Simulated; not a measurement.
# Mg2Se2Cl8, r2SCAN: a self-consistent calculation at fixed positions

Program: an electronic-structure code (development build), plane waves with its own PAW datasets. The cell is a known structure type with other elements put in, at an estimated volume. It was generated, and needn't be a real material.

## Input

Lengths are in Å, energies in eV and positions fractional. Keys for the starting density, mixing and convergence are left out.

```yaml
crystal:
  lattice:
    - [3.36604, 5.122928, 0.0]
    - [3.36604, -5.122928, 0.0]
    - [0.0, 0.0, -8.449925]
  atoms:
    - { symbol: Mg, position: [0.0, 0.0, 0.0] }
    - { symbol: Mg, position: [0.0, 0.0, 0.5] }
    - { symbol: Se, position: [0.35078, 0.64922, 0.75] }
    - { symbol: Se, position: [0.64922, 0.35078, 0.25] }
    - { symbol: Cl, position: [0.24939, 0.75061, 0.93643] }
    - { symbol: Cl, position: [0.75061, 0.24939, 0.43643] }
    - { symbol: Cl, position: [0.75061, 0.24939, 0.06357] }
    - { symbol: Cl, position: [0.24939, 0.75061, 0.56357] }
    - { symbol: Cl, position: [0.69505, 0.77137, 0.75] }
    - { symbol: Cl, position: [0.30495, 0.22863, 0.25] }
    - { symbol: Cl, position: [0.77137, 0.69505, 0.25] }
    - { symbol: Cl, position: [0.22863, 0.30495, 0.75] }
kpoints:
  mp_grid: { grid: [3, 3, 2], shift: [0.5, 0.5, 0.0] }
magnetization:
  spin_polarized: false
scf:
  occupations: { method: fermi_dirac }
  lower_state_search: "off"
hamiltonian:
  pseudopotentials: { kind: paw }
  xc: r2scan
basis:
  ecutwfc: 500
```

## Result

- Free energy: -23461.8954 eV per cell, -1955.1580 eV per atom (its zero depends on the PAW datasets)
- Energy extrapolated to zero smearing: -23461.8371 eV per cell
- Valence electrons: 108
- k-points at the start of the run: 8
- Spin: not polarised

Electrons near each atom are the smooth valence density's integral over a sphere (radii in Å: Mg 1.40, Se 1.40, Cl 1.28). The spheres may overlap, only waves up to 11 Å⁻¹ are summed, and the values aren't ionic charges.

| Atom | Electrons |
|---|---|
| Mg 1 | 8.82 |
| Mg 2 | 8.82 |
| Se 3 | 17.28 |
| Se 4 | 17.28 |
| Cl 5 | 6.68 |
| Cl 6 | 6.68 |
| Cl 7 | 6.68 |
| Cl 8 | 6.68 |
| Cl 9 | 6.59 |
| Cl 10 | 6.59 |
| Cl 11 | 6.59 |
| Cl 12 | 6.59 |

Long-wave Fourier components of the smooth valence density, as its integral over the cell times exp(-iG·r), in electrons:

| h k l | d, Å | Re | Im |
|---|---|---|---|
| 0 1 0 | 5.626 | -1.26 | 0.00 |
| 1 0 0 | 5.626 | -1.26 | 0.00 |
| 1 -1 0 | 5.123 | 6.36 | 0.00 |
| 0 1 1 | 4.683 | -29.9 | 0.00 |
| 0 1 -1 | 4.683 | 29.9 | 0.00 |
| 1 0 1 | 4.683 | 29.9 | 0.00 |
| 1 0 -1 | 4.683 | -29.9 | 0.00 |
| 1 -1 1 | 4.381 | -33.9 | 0.00 |
| 1 -1 -1 | 4.381 | 33.9 | 0.00 |
| 0 0 2 | 4.225 | -15.5 | 0.00 |
| 0 1 2 | 3.378 | 30.1 | 0.00 |
| 0 1 -2 | 3.378 | 30.1 | 0.00 |
| 1 0 2 | 3.378 | 30.1 | 0.00 |
| 1 0 -2 | 3.378 | 30.1 | 0.00 |

This state isn't known to be the ground state.
